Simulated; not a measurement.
# BiAgCs2Br6, PBEsol: a self-consistent calculation at fixed positions

Program: an electronic-structure code (development build), plane waves with its own PAW datasets. The cell is strained, with displaced atoms. It was generated, and needn't be a real material.

## Input

Lengths are in Å, energies in eV and positions fractional. Keys for the starting density, mixing and convergence are left out.

```yaml
crystal:
  lattice:
    - [-0.02854, 5.644862, 5.660184]
    - [5.635052, -0.014817, 5.646461]
    - [5.62356, 5.619647, -0.003326]
  atoms:
    - { symbol: Bi, position: [0.967038, 0.00425, 0.026216] }
    - { symbol: Ag, position: [0.508887, 0.494643, 0.488041] }
    - { symbol: Cs, position: [0.256517, 0.253652, 0.225915] }
    - { symbol: Cs, position: [0.747083, 0.747454, 0.727834] }
    - { symbol: Br, position: [0.245724, 0.763886, 0.244463] }
    - { symbol: Br, position: [0.269343, 0.742522, 0.7619] }
    - { symbol: Br, position: [0.717747, 0.239006, 0.765331] }
    - { symbol: Br, position: [0.74696, 0.254823, 0.229389] }
    - { symbol: Br, position: [0.249512, 0.24462, 0.739309] }
    - { symbol: Br, position: [0.759732, 0.73809, 0.243834] }
kpoints:
  mp_grid: { grid: [3, 3, 3], shift: [0.0, 0.5, 0.5] }
magnetization:
  spin_polarized: false
scf:
  occupations: { method: fermi_dirac }
  lower_state_search: "off"
hamiltonian:
  pseudopotentials: { kind: paw }
  xc: pbesol
basis:
  ecutwfc: 420
```

## Result

- Free energy: -47365.4504 eV per cell, -4736.5450 eV per atom (its zero depends on the PAW datasets)
- Energy extrapolated to zero smearing: -47365.4503 eV per cell
- Valence electrons: 94
- k-points at the start of the run: 14
- Spin: not polarised

Electrons near each atom are the smooth valence density's integral over a sphere (radii in Å: Bi 1.40, Ag 1.40, Cs 1.40, Br 1.40). The spheres may overlap, only waves up to 11 Å⁻¹ are summed, and the values aren't ionic charges.

| Atom | Electrons |
|---|---|
| Bi 1 | 12.69 |
| Ag 2 | 17.87 |
| Cs 3 | 6.67 |
| Cs 4 | 6.67 |
| Br 5 | 6.06 |
| Br 6 | 6.04 |
| Br 7 | 6.06 |
| Br 8 | 6.13 |
| Br 9 | 6.04 |
| Br 10 | 6.09 |

Long-wave Fourier components of the smooth valence density, as its integral over the cell times exp(-iG·r), in electrons:

| h k l | d, Å | Re | Im |
|---|---|---|---|
| 1 0 0 | 6.545 | -6.72 | 3.28 |
| 0 1 0 | 6.524 | -4.62 | -0.90 |
| 0 0 1 | 6.507 | -2.83 | -3.14 |
| 1 1 1 | 6.502 | -3.28 | -0.67 |
| 1 1 0 | 5.655 | 26.7 | 2.36 |
| 0 1 1 | 5.644 | 26.9 | -1.90 |
| 1 0 1 | 5.639 | 27.0 | -1.80 |
| 1 -1 0 | 4.003 | 25.2 | -0.35 |
| 1 0 -1 | 4.001 | 24.4 | 2.84 |
| 2 1 1 | 3.997 | 25.2 | 0.67 |
| 0 1 -1 | 3.990 | 25.2 | -0.98 |
| 1 2 1 | 3.989 | 25.2 | 1.83 |
| 1 1 2 | 3.975 | 24.9 | 3.59 |
| 2 1 0 | 3.415 | -7.67 | 4.10 |

This state isn't known to be the ground state.
